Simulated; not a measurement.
# CH4, a composed functional: a self-consistent calculation at fixed positions

Program: an electronic-structure code (development build), plane waves with its own PAW datasets. The system is an isolated atom, molecule or cluster in a periodic box.

## Input

Lengths are in Å, energies in eV and positions fractional. Keys for the starting density, mixing and convergence are left out.

```yaml
crystal:
  lattice:
    - [9.023066, 0.0, 0.0]
    - [0.0, 8.471938, 0.0]
    - [0.0, 0.0, 8.96653]
  atoms:
    - { symbol: C, position: [0.516660726, 0.517301112, 0.500604673] }
    - { symbol: H, position: [0.52288131, 0.441399266, 0.597395947] }
    - { symbol: H, position: [0.400081456, 0.56859783, 0.510419594] }
    - { symbol: H, position: [0.599918544, 0.573891877, 0.491003374] }
    - { symbol: H, position: [0.508823502, 0.426108123, 0.402604053] }
kpoints:
  mp_grid: { grid: [1, 1, 1], shift: [0, 0, 0] }
magnetization:
  spin_polarized: false
scf:
  occupations: { method: fixed }
hamiltonian:
  pseudopotentials: { kind: paw }
  xc: { exchange: pbesol, correlation: pbesol, exx: { coeff: 0.052 } }
basis:
  ecutwfc: 420
```

## Result

- Free energy: -309.5802 eV per cell, -61.9160 eV per atom (its zero depends on the PAW datasets)
- Valence electrons: 8
- k-points at the start of the run: 1
- Spin: not polarised

Electrons near each atom are the smooth valence density's integral over a sphere (radii in Å: C 1.06, H 0.66). The spheres may overlap, only waves up to 11 Å⁻¹ are summed, and the values aren't ionic charges.

| Atom | Electrons |
|---|---|
| C 1 | 4.69 |
| H 2 | 0.88 |
| H 3 | 0.80 |
| H 4 | 1.15 |
| H 5 | 0.78 |

Long-wave Fourier components of the smooth valence density, as its integral over the cell times exp(-iG·r), in electrons:

| h k l | d, Å | Re | Im |
|---|---|---|---|
| 1 0 0 | 9.023 | -7.22 | 0.58 |
| 0 0 1 | 8.966 | -7.23 | 0.02 |
| 0 1 0 | 8.472 | -7.16 | 0.47 |
| 1 0 1 | 6.360 | 6.52 | -0.54 |
| 1 0 -1 | 6.360 | 6.50 | -0.52 |
| 1 1 0 | 6.176 | 6.49 | -0.86 |
| 1 -1 0 | 6.176 | 6.46 | -0.21 |
| 0 1 1 | 6.158 | 6.44 | -0.59 |
| 0 1 -1 | 6.158 | 6.53 | -0.52 |
| 1 1 1 | 5.086 | -5.82 | 0.95 |
| 1 1 -1 | 5.086 | -5.90 | 0.83 |
| 1 -1 1 | 5.086 | -5.90 | 0.07 |
| 1 -1 -1 | 5.086 | -5.80 | 0.08 |
| 2 0 0 | 4.511 | 5.30 | -0.99 |

This state isn't known to be the ground state.
